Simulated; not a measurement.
# CePb2K, a composed functional: a self-consistent calculation at fixed positions

Program: an electronic-structure code (development build), plane waves with its own PAW datasets. The cell is a known structure type with other elements put in, at an estimated volume. It was generated, and needn't be a real material.

## Input

Lengths are in Å, energies in eV and positions fractional. Keys for the starting density, mixing and convergence are left out.

```yaml
crystal:
  lattice:
    - [2.229201, 3.861088, 0.0]
    - [-2.229201, 3.861088, 0.0]
    - [0.0, -2.574058, 7.992387]
  atoms:
    - { symbol: Ce, position: [0.5, 0.5, 0.5] }
    - { symbol: Pb, position: [0.2334, 0.2334, 0.7002] }
    - { symbol: Pb, position: [0.7666, 0.7666, 0.2998] }
    - { symbol: K, position: [0.0, 0.0, 0.0] }
kpoints:
  mp_grid: { grid: [3, 3, 1], shift: [0, 0, 0] }
magnetization:
  spin_polarized: false
scf:
  occupations: { method: fermi_dirac }
hamiltonian:
  pseudopotentials: { kind: paw }
  xc: { exchange: pbesol, correlation: pbesol, exx: { coeff: 0.056 } }
basis:
  ecutwfc: 420
```

## Result

The hybrid ran on the mesh above. Its free energy and density were then corrected to a 5×5×3 mesh, by adding the change that a PBEsol run showed between the two meshes.

- Free energy: -31536.9383 eV per cell, -7884.2346 eV per atom (its zero depends on the PAW datasets)
- Valence electrons: 49
- k-points at the start of the run: 4
- Spin: not polarised

Electrons near each atom are the smooth valence density's integral over a sphere (radii in Å: Ce 1.40, Pb 1.40, K 1.40). The spheres may overlap, only waves up to 11 Å⁻¹ are summed, and the values aren't ionic charges.

| Atom | Electrons |
|---|---|
| Ce 1 | 9.44 |
| Pb 2 | 12.17 |
| Pb 3 | 12.17 |
| K 4 | 7.85 |

Long-wave Fourier components of the smooth valence density, as its integral over the cell times exp(-iG·r), in electrons:

| h k l | d, Å | Re | Im |
|---|---|---|---|
| 0 0 1 | 7.992 | -10.1 | 0.00 |
| 0 0 2 | 3.996 | -2.70 | 0.00 |
| 0 1 0 | 3.812 | 1.68 | 0.00 |
| 1 1 -1 | 3.812 | 1.68 | 0.00 |
| 1 0 0 | 3.812 | 1.68 | 0.00 |
| 0 1 -1 | 3.675 | -5.67 | 0.00 |
| 1 1 0 | 3.675 | -5.69 | 0.00 |
| 1 0 -1 | 3.675 | -5.67 | 0.00 |
| 0 1 1 | 3.246 | 25.2 | 0.00 |
| 1 1 -2 | 3.246 | 25.2 | 0.00 |
| 1 0 1 | 3.246 | 25.2 | 0.00 |
| 0 1 -2 | 3.007 | 8.00 | 0.00 |
| 1 1 1 | 3.007 | 8.00 | 0.00 |
| 1 0 -2 | 3.007 | 8.00 | 0.00 |

This state isn't known to be the ground state.
